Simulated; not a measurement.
# B2Ce5Rh6, r2SCAN: a self-consistent calculation at fixed positions

Program: an electronic-structure code (development build), plane waves with its own PAW datasets. The cell is a known structure type with other elements put in, at an estimated volume. It was generated, and needn't be a real material.

## Input

Lengths are in Å, energies in eV and positions fractional. Keys for the starting density, mixing and convergence are left out.

```yaml
crystal:
  lattice:
    - [3.459495, 5.992017, 0.0]
    - [-3.459495, 5.992017, 0.0]
    - [0.0, 0.0, 5.888961]
  atoms:
    - { symbol: B, position: [0.0, 0.0, 0.5] }
    - { symbol: Ce, position: [0.0, 0.5982, 0.0] }
    - { symbol: Ce, position: [0.5982, 0.4018, 0.0] }
    - { symbol: Ce, position: [0.4018, 0.0, 0.0] }
    - { symbol: B, position: [0.0, 0.0, 0.0] }
    - { symbol: Ce, position: [0.3333, 0.3334, 0.5] }
    - { symbol: Ce, position: [0.6667, 0.6666, 0.5] }
    - { symbol: Rh, position: [0.2551, 0.7449, 0.2542] }
    - { symbol: Rh, position: [0.7449, 0.0, 0.7458] }
    - { symbol: Rh, position: [0.0, 0.2551, 0.2542] }
    - { symbol: Rh, position: [0.2551, 0.7449, 0.7458] }
    - { symbol: Rh, position: [0.7449, 0.0, 0.2542] }
    - { symbol: Rh, position: [0.0, 0.2551, 0.7458] }
kpoints:
  mp_grid: { grid: [3, 3, 3], shift: [0.0, 0.0, 0.0] }
magnetization:
  spin_polarized: false
scf:
  occupations: { method: fermi_dirac }
  lower_state_search: standard
hamiltonian:
  pseudopotentials: { kind: paw }
  xc: r2scan
basis:
  ecutwfc: 500
```

## Result

- Free energy: -71760.4862 eV per cell, -5520.0374 eV per atom (its zero depends on the PAW datasets)
- Energy extrapolated to zero smearing: -71760.1803 eV per cell
- Valence electrons: 168
- k-points at the start of the run: 8
- Spin: not polarised

Electrons near each atom are the smooth valence density's integral over a sphere (radii in Å: B 1.15, Ce 1.40, Rh 1.40). The spheres may overlap, only waves up to 11 Å⁻¹ are summed, and the values aren't ionic charges.

| Atom | Electrons |
|---|---|
| B 1 | 2.70 |
| Ce 2 | 9.56 |
| Ce 3 | 9.56 |
| Ce 4 | 9.56 |
| B 5 | 2.83 |
| Ce 6 | 9.39 |
| Ce 7 | 9.39 |
| Rh 8 | 16.47 |
| Rh 9 | 16.47 |
| Rh 10 | 16.47 |
| Rh 11 | 16.47 |
| Rh 12 | 16.47 |
| Rh 13 | 16.47 |

Long-wave Fourier components of the smooth valence density, as its integral over the cell times exp(-iG·r), in electrons:

| h k l | d, Å | Re | Im |
|---|---|---|---|
| 0 1 0 | 5.992 | 18.1 | 0.00 |
| 1 0 0 | 5.992 | 18.1 | 0.00 |
| 1 1 0 | 5.992 | 18.1 | 0.00 |
| 0 0 1 | 5.889 | 6.84 | 0.00 |
| 0 1 1 | 4.200 | 1.97 | 0.00 |
| 0 1 -1 | 4.200 | 1.97 | 0.00 |
| 1 0 1 | 4.200 | 1.96 | 0.00 |
| 1 0 -1 | 4.200 | 1.96 | 0.00 |
| 1 1 1 | 4.200 | 1.96 | 0.00 |
| 1 1 -1 | 4.200 | 1.96 | 0.00 |
| 1 -1 0 | 3.459 | -18.4 | 37.7 |
| 1 2 0 | 3.459 | -18.4 | 37.7 |
| 2 1 0 | 3.459 | -18.4 | -37.7 |
| 0 2 0 | 2.996 | -15.7 | 0.00 |

This state isn't known to be the ground state.
